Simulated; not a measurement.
# Cs4Zr4Cu4Se11Ir, PBE: a self-consistent calculation at fixed positions

Program: an electronic-structure code (development build), plane waves with its own PAW datasets. The cell is a crystal's, with a point defect. It was generated, and needn't be a real material.

## Input

Lengths are in Å, energies in eV and positions fractional. Keys for the starting density, mixing and convergence are left out.

```yaml
crystal:
  lattice:
    - [7.601794, -0.132854, -0.180591]
    - [2.035252, -8.283343, -0.008737]
    - [0.236323, 0.046958, -10.127206]
  atoms:
    - { symbol: Cs, position: [0.381495, 0.499807, 0.757519] }
    - { symbol: Cs, position: [0.856652, 0.529877, 0.724018] }
    - { symbol: Cs, position: [0.128294, 0.492574, 0.248439] }
    - { symbol: Cs, position: [0.631901, 0.474022, 0.249839] }
    - { symbol: Zr, position: [0.994843, 0.998451, 0.977585] }
    - { symbol: Zr, position: [0.492574, 0.987714, 0.990371] }
    - { symbol: Zr, position: [0.998515, 0.9929, 0.492107] }
    - { symbol: Zr, position: [0.495732, 0.006179, 0.488675] }
    - { symbol: Cu, position: [0.228791, 0.037018, 0.731232] }
    - { symbol: Cu, position: [0.775584, 0.047388, 0.724857] }
    - { symbol: Cu, position: [0.279407, 0.930753, 0.281304] }
    - { symbol: Cu, position: [0.725255, 0.924266, 0.24981] }
    - { symbol: Se, position: [0.200692, 0.219348, 0.963882] }
    - { symbol: Ir, position: [0.682085, 0.225138, 0.937814] }
    - { symbol: Se, position: [0.280401, 0.766265, 0.44688] }
    - { symbol: Se, position: [0.803534, 0.771374, 0.459333] }
    - { symbol: Se, position: [0.318595, 0.776735, 0.051562] }
    - { symbol: Se, position: [0.799957, 0.772379, 0.048795] }
    - { symbol: Se, position: [0.186802, 0.242499, 0.555015] }
    - { symbol: Se, position: [0.682611, 0.220419, 0.5501] }
    - { symbol: Se, position: [0.043002, 0.88731, 0.760359] }
    - { symbol: Se, position: [0.541878, 0.869382, 0.767489] }
    - { symbol: Se, position: [0.490517, 0.12767, 0.243703] }
    - { symbol: Se, position: [0.945643, 0.129779, 0.250952] }
kpoints:
  mp_grid: { grid: [3, 3, 2], shift: [0.0, 0.5, 0.5] }
magnetization:
  spin_polarized: false
scf:
  occupations: { method: fermi_dirac }
  lower_state_search: "off"
hamiltonian:
  pseudopotentials: { kind: paw }
  xc: pbe
total_charge: 2
basis:
  ecutwfc: 420
```

## Result

- Free energy: -138051.2758 eV per cell, -5752.1365 eV per atom (its zero depends on the PAW datasets)
- Energy extrapolated to zero smearing: -138051.0553 eV per cell
- Valence electrons: 351
- k-points at the start of the run: 9
- Spin: not polarised

Electrons near each atom are the smooth valence density's integral over a sphere (radii in Å: Cs 1.40, Zr 1.40, Cu 1.40, Se 1.40, Ir 1.40). The spheres may overlap, only waves up to 11 Å⁻¹ are summed, and the values aren't ionic charges.

| Atom | Electrons |
|---|---|
| Cs 1 | 6.69 |
| Cs 2 | 6.69 |
| Cs 3 | 6.68 |
| Cs 4 | 6.70 |
| Zr 5 | 10.00 |
| Zr 6 | 10.11 |
| Zr 7 | 9.95 |
| Zr 8 | 9.87 |
| Cu 9 | 18.75 |
| Cu 10 | 18.83 |
| Cu 11 | 18.62 |
| Cu 12 | 18.80 |
| Se 13 | 15.00 |
| Ir 14 | 15.73 |
| Se 15 | 15.22 |
| Se 16 | 15.08 |
| Se 17 | 15.07 |
| Se 18 | 15.09 |
| Se 19 | 15.00 |
| Se 20 | 15.10 |
| Se 21 | 15.58 |
| Se 22 | 15.15 |
| Se 23 | 15.23 |
| Se 24 | 14.96 |

Long-wave Fourier components of the smooth valence density, as its integral over the cell times exp(-iG·r), in electrons:

| h k l | d, Å | Re | Im |
|---|---|---|---|
| 0 0 1 | 10.118 | -5.64 | 1.77 |
| 0 1 0 | 8.246 | 140 | 5.80 |
| 1 0 0 | 7.344 | -4.09 | 4.40 |
| 0 1 -1 | 6.425 | -18.9 | -3.03 |
| 0 1 1 | 6.360 | 14.1 | 5.57 |
| 1 1 0 | 6.350 | 1.77 | 1.41 |
| 1 0 1 | 6.084 | -5.56 | 12.6 |
| 1 0 -1 | 5.812 | -7.96 | -9.04 |
| 1 1 1 | 5.462 | -1.72 | 8.11 |
| 1 1 -1 | 5.299 | -5.35 | -13.7 |
| 0 0 2 | 5.059 | -18.9 | 3.43 |
| 1 -1 0 | 4.898 | -2.09 | 3.27 |
| 1 -1 1 | 4.476 | 7.23 | 18.6 |
| 1 -1 -1 | 4.344 | -0.89 | -10.8 |

This state isn't known to be the ground state.
